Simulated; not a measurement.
# HoSbSr2O6, PBE: a self-consistent calculation at fixed positions

Program: an electronic-structure code (development build), plane waves with its own PAW datasets. The cell is a known structure type with other elements put in, at an estimated volume. It was generated, and needn't be a real material.

## Input

Lengths are in Å, energies in eV and positions fractional. Keys for the starting density, mixing and convergence are left out.

```yaml
crystal:
  lattice:
    - [0.0, 4.30278785, 4.30278785]
    - [4.30278785, 0.0, 4.30278785]
    - [4.30278785, 4.30278785, 0.0]
  atoms:
    - { symbol: Ho, position: [0.0, 0.0, 0.0], spin: 4.0 }
    - { symbol: Sb, position: [0.5, 0.5, 0.5] }
    - { symbol: Sr, position: [0.25, 0.25, 0.25] }
    - { symbol: Sr, position: [0.75, 0.75, 0.75] }
    - { symbol: O, position: [0.730083386, 0.269916614, 0.269916614] }
    - { symbol: O, position: [0.269916614, 0.730083386, 0.730083386] }
    - { symbol: O, position: [0.269916614, 0.730083386, 0.269916614] }
    - { symbol: O, position: [0.730083386, 0.269916614, 0.730083386] }
    - { symbol: O, position: [0.269916614, 0.269916614, 0.730083386] }
    - { symbol: O, position: [0.730083386, 0.730083386, 0.269916614] }
kpoints:
  mp_grid: { grid: [4, 4, 4], shift: [0.0, 0.0, 0.0] }
magnetization:
  spin_polarized: true
scf:
  occupations: { method: fermi_dirac, width: 0.0106 }
hamiltonian:
  pseudopotentials: { kind: paw }
  xc: pbe
basis:
  ecutwfc: 420
```

## Result

- Free energy: -28306.8998 eV per cell, -2830.6900 eV per atom (its zero depends on the PAW datasets)
- Energy extrapolated to zero smearing: -28306.8998 eV per cell
- Valence electrons: 92
- k-points at the start of the run: 8
- Spin: collinear
- Total spin moment of the cell: about 4.0 μB

Electrons near each atom are the smooth valence density's integral over a sphere (radii in Å: Ho 1.40, Sb 1.40, Sr 1.40, O 0.95). The spheres may overlap, only waves up to 11 Å⁻¹ are summed, and the values aren't ionic charges. The spin moments are the program's own, from other spheres that don't overlap.

| Atom | Electrons | Spin moment, μB |
|---|---|---|
| Ho 1 | 18.85 | 3.85 |
| Sb 2 | 14.02 | 0.00 |
| Sr 3 | 7.91 | 0.00 |
| Sr 4 | 7.91 | 0.00 |
| O 5 | 5.69 | 0.01 |
| O 6 | 5.69 | 0.01 |
| O 7 | 5.69 | 0.01 |
| O 8 | 5.69 | 0.01 |
| O 9 | 5.69 | 0.01 |
| O 10 | 5.69 | 0.01 |

Long-wave Fourier components of the smooth valence density, as the integral over the cell of the density times exp(-iG·r), in electrons:

| h k l | d, Å | Re | Im |
|---|---|---|---|
| 0 0 1 | 4.968 | 1.35 | 0.00 |
| 0 1 0 | 4.968 | 1.35 | 0.00 |
| 1 0 0 | 4.968 | 1.35 | 0.00 |
| 1 1 1 | 4.968 | 1.35 | 0.00 |
| 0 1 1 | 4.303 | 25.5 | 0.00 |
| 1 0 1 | 4.303 | 25.5 | 0.00 |
| 1 1 0 | 4.303 | 25.5 | 0.00 |
| 0 1 -1 | 3.042 | 23.1 | 0.00 |
| 1 0 -1 | 3.042 | 23.1 | 0.00 |
| 1 1 2 | 3.042 | 23.1 | 0.00 |
| 1 2 1 | 3.042 | 23.1 | 0.00 |
| 1 -1 0 | 3.042 | 23.1 | 0.00 |
| 2 1 1 | 3.042 | 23.1 | 0.00 |
| 0 1 2 | 2.595 | 5.32 | 0.00 |

This state isn't known to be the ground state. An open f shell has many self-consistent states, and a run often ends in a higher one.
